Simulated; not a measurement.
# Pt2ErIn, r2SCAN: a self-consistent calculation at fixed positions

Program: an electronic-structure code (development build), plane waves with its own PAW datasets. The cell is a known structure type with other elements put in, then strained and with its atoms displaced. It was generated, and needn't be a real material.

## Input

Lengths are in Å, energies in eV and positions fractional. Keys for the starting density, mixing and convergence are left out.

```yaml
crystal:
  lattice:
    - [0.059829, 3.15157, 3.312436]
    - [3.427862, -0.039881, 3.412147]
    - [3.392214, 3.215632, -0.004233]
  atoms:
    - { symbol: Pt, position: [0.251253, 0.276719, 0.229999] }
    - { symbol: Pt, position: [0.873017, 0.646871, 0.743156] }
    - { symbol: Er, position: [0.942818, 0.910938, 0.037803] }
    - { symbol: In, position: [0.548899, 0.383924, 0.526436] }
kpoints:
  mp_grid: { grid: [5, 5, 5], shift: [0.0, 0.5, 0.5] }
magnetization:
  spin_polarized: false
scf:
  occupations: { method: methfessel_paxton, width: 0.0622 }
  lower_state_search: standard
hamiltonian:
  pseudopotentials: { kind: paw }
  xc: r2scan
basis:
  ecutwfc: 500
```

## Result

- Free energy: -42783.6710 eV per cell, -10695.9178 eV per atom (its zero depends on the PAW datasets)
- Energy extrapolated to zero smearing: -42783.6700 eV per cell
- Valence electrons: 71
- k-points at the start of the run: 63
- Spin: not polarised

Electrons near each atom are the smooth valence density's integral over a sphere (radii in Å: Pt 1.40, Er 1.40, In 1.40). The spheres may overlap, only waves up to 11 Å⁻¹ are summed, and the values aren't ionic charges.

| Atom | Electrons |
|---|---|
| Pt 1 | 17.27 |
| Pt 2 | 17.24 |
| Er 3 | 20.45 |
| In 4 | 11.75 |

Long-wave Fourier components of the smooth valence density, as its integral over the cell times exp(-iG·r), in electrons:

| h k l | d, Å | Re | Im |
|---|---|---|---|
| 0 1 0 | 3.892 | -2.82 | 0.32 |
| 0 0 1 | 3.841 | 8.34 | -2.32 |
| 1 1 1 | 3.828 | 3.74 | 8.24 |
| 1 0 0 | 3.740 | 15.9 | 4.84 |
| 0 1 1 | 3.379 | 0.46 | 2.21 |
| 1 1 0 | 3.362 | -6.75 | 19.5 |
| 1 0 1 | 3.202 | 2.00 | 4.57 |
| 1 2 1 | 2.418 | 22.9 | 19.4 |
| 0 1 -1 | 2.357 | 26.8 | 15.5 |
| 1 0 -1 | 2.350 | 29.6 | -1.12 |
| 1 1 2 | 2.334 | 32.9 | 5.93 |
| 1 -1 0 | 2.315 | 23.7 | -14.0 |
| 2 1 1 | 2.283 | 24.6 | 3.42 |
| 1 2 0 | 2.052 | 4.46 | 6.41 |

This state isn't known to be the ground state.
